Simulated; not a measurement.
# AsSr, a composed functional: a self-consistent calculation at fixed positions

Program: an electronic-structure code (development build), plane waves with its own PAW datasets. The system is an isolated atom, molecule or cluster in a periodic box.

## Input

Lengths are in Å, energies in eV and positions fractional. Keys for the starting density, mixing and convergence are left out.

```yaml
crystal:
  lattice:
    - [11.519893, 0.0, 0.0]
    - [0.0, 11.46213, 0.0]
    - [0.0, 0.0, 13.123346]
  atoms:
    - { symbol: As, position: [0.460691, 0.254927, 0.493066] }
    - { symbol: Sr, position: [0.338497, 0.252854, 0.767071] }
kpoints:
  mp_grid: { grid: [1, 1, 1], shift: [0.0, 0.0, 0.0] }
magnetization:
  spin_polarized: false
scf:
  occupations: { method: fermi_dirac }
  lower_state_search: "off"
hamiltonian:
  pseudopotentials: { kind: paw }
  xc:
    exchange: { pbe: { weight: 1.0, kappa: 0.819, mu: 0.1127 } }
    correlation: pbesol
basis:
  ecutwfc: 420
```

## Result

- Free energy: -8287.5468 eV per cell, -4143.7734 eV per atom (its zero depends on the PAW datasets)
- Energy extrapolated to zero smearing: -8287.3552 eV per cell
- Valence electrons: 25
- k-points at the start of the run: 1
- Spin: not polarised

Electrons near each atom are the smooth valence density's integral over a sphere (radii in Å: As 1.40, Sr 1.40). The spheres may overlap, only waves up to 11 Å⁻¹ are summed, and the values aren't ionic charges.

| Atom | Electrons |
|---|---|
| As 1 | 13.53 |
| Sr 2 | 7.86 |

Long-wave Fourier components of the smooth valence density, as its integral over the cell times exp(-iG·r), in electrons:

| h k l | d, Å | Re | Im |
|---|---|---|---|
| 0 0 1 | 13.123 | -14.0 | 8.37 |
| 1 0 0 | 11.520 | -19.1 | -11.2 |
| 0 1 0 | 11.462 | -0.62 | -23.7 |
| 1 0 1 | 8.658 | 20.5 | -1.11 |
| 1 0 -1 | 8.658 | 6.56 | 6.69 |
| 0 1 1 | 8.633 | 8.26 | 13.4 |
| 0 1 -1 | 8.633 | -7.40 | 13.6 |
| 1 1 0 | 8.125 | -10.1 | 18.5 |
| 1 -1 0 | 8.125 | 11.1 | -18.0 |
| 1 1 1 | 6.908 | -1.48 | -19.6 |
| 1 1 -1 | 6.908 | 6.06 | -6.62 |
| 1 -1 1 | 6.908 | 0.43 | 19.6 |
| 1 -1 -1 | 6.908 | -6.65 | 6.32 |
| 0 0 2 | 6.562 | 6.15 | 2.68 |

This state isn't known to be the ground state.
